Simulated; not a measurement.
# NaF11Zr2Pd, PBE: a self-consistent calculation at fixed positions

Program: an electronic-structure code (development build), plane waves with its own PAW datasets. The cell is a slab in vacuum. It was generated, and needn't be a real material.

## Input

Lengths are in Å, energies in eV and positions fractional. Keys for the starting density, mixing and convergence are left out.

```yaml
crystal:
  lattice:
    - [7.78568, 0.0, 0.0]
    - [1.9836, -5.406944, 0.0]
    - [0.0, 0.0, 14.144506]
  atoms:
    - { symbol: Na, position: [0.905644, 0.876341, 0.213168] }
    - { symbol: F, position: [0.28285, 0.231838, 0.116675] }
    - { symbol: F, position: [0.507846, 0.574425, 0.305849] }
    - { symbol: F, position: [0.495403, 0.468909, 0.025401] }
    - { symbol: F, position: [0.552033, 0.05817, 0.289274] }
    - { symbol: F, position: [0.212981, 0.734093, 0.142615] }
    - { symbol: Zr, position: [0.234006, 0.51516, 0.035469] }
    - { symbol: Zr, position: [0.745538, 0.53096, 0.022521] }
    - { symbol: Pd, position: [0.364178, 0.915376, 0.229646] }
    - { symbol: F, position: [0.832823, 0.152625, 0.345805] }
    - { symbol: F, position: [0.931906, 0.600326, 0.098015] }
    - { symbol: F, position: [0.150162, 0.995643, 0.304043] }
    - { symbol: F, position: [0.620295, 0.758864, 0.117735] }
    - { symbol: F, position: [0.92132, 0.581534, 0.30225] }
    - { symbol: F, position: [0.803928, 0.187395, 0.111024] }
kpoints:
  mp_grid: { grid: [3, 4, 1], shift: [0.0, 0.0, 0.0] }
magnetization:
  spin_polarized: false
scf:
  occupations: { method: fermi_dirac }
  lower_state_search: "off"
hamiltonian:
  pseudopotentials: { kind: paw }
  xc: pbe
basis:
  ecutwfc: 420
```

## Result

- Free energy: -25713.4788 eV per cell, -1714.2319 eV per atom (its zero depends on the PAW datasets)
- Energy extrapolated to zero smearing: -25713.2438 eV per cell
- Valence electrons: 128
- k-points at the start of the run: 7
- Spin: not polarised

Electrons near each atom are the smooth valence density's integral over a sphere (radii in Å: Na 1.40, F 0.96, Zr 1.40, Pd 1.40). The spheres may overlap, only waves up to 11 Å⁻¹ are summed, and the values aren't ionic charges.

| Atom | Electrons |
|---|---|
| Na 1 | 8.45 |
| F 2 | 6.70 |
| F 3 | 6.47 |
| F 4 | 6.78 |
| F 5 | 6.51 |
| F 6 | 6.73 |
| Zr 7 | 10.34 |
| Zr 8 | 10.23 |
| Pd 9 | 17.07 |
| F 10 | 6.39 |
| F 11 | 6.74 |
| F 12 | 6.59 |
| F 13 | 6.72 |
| F 14 | 6.48 |
| F 15 | 6.62 |

Long-wave Fourier components of the smooth valence density, as its integral over the cell times exp(-iG·r), in electrons:

| h k l | d, Å | Re | Im |
|---|---|---|---|
| 0 0 1 | 14.145 | 45.8 | -86.8 |
| 1 0 0 | 7.309 | -5.78 | -0.80 |
| 0 0 2 | 7.072 | -19.2 | -27.6 |
| 1 0 1 | 6.494 | -7.44 | 1.23 |
| 1 0 -1 | 6.494 | 0.02 | -5.31 |
| 0 1 0 | 5.407 | -3.08 | 17.5 |
| 1 1 0 | 5.308 | 3.01 | -9.15 |
| 1 0 2 | 5.083 | -5.24 | 8.21 |
| 1 0 -2 | 5.083 | 8.17 | 7.73 |
| 0 1 1 | 5.051 | -8.39 | -9.55 |
| 0 1 -1 | 5.051 | -39.7 | 24.3 |
| 1 1 1 | 4.970 | -12.9 | 1.76 |
| 1 1 -1 | 4.970 | 5.77 | 3.38 |
| 0 0 3 | 4.715 | 17.9 | -3.81 |

This state isn't known to be the ground state.
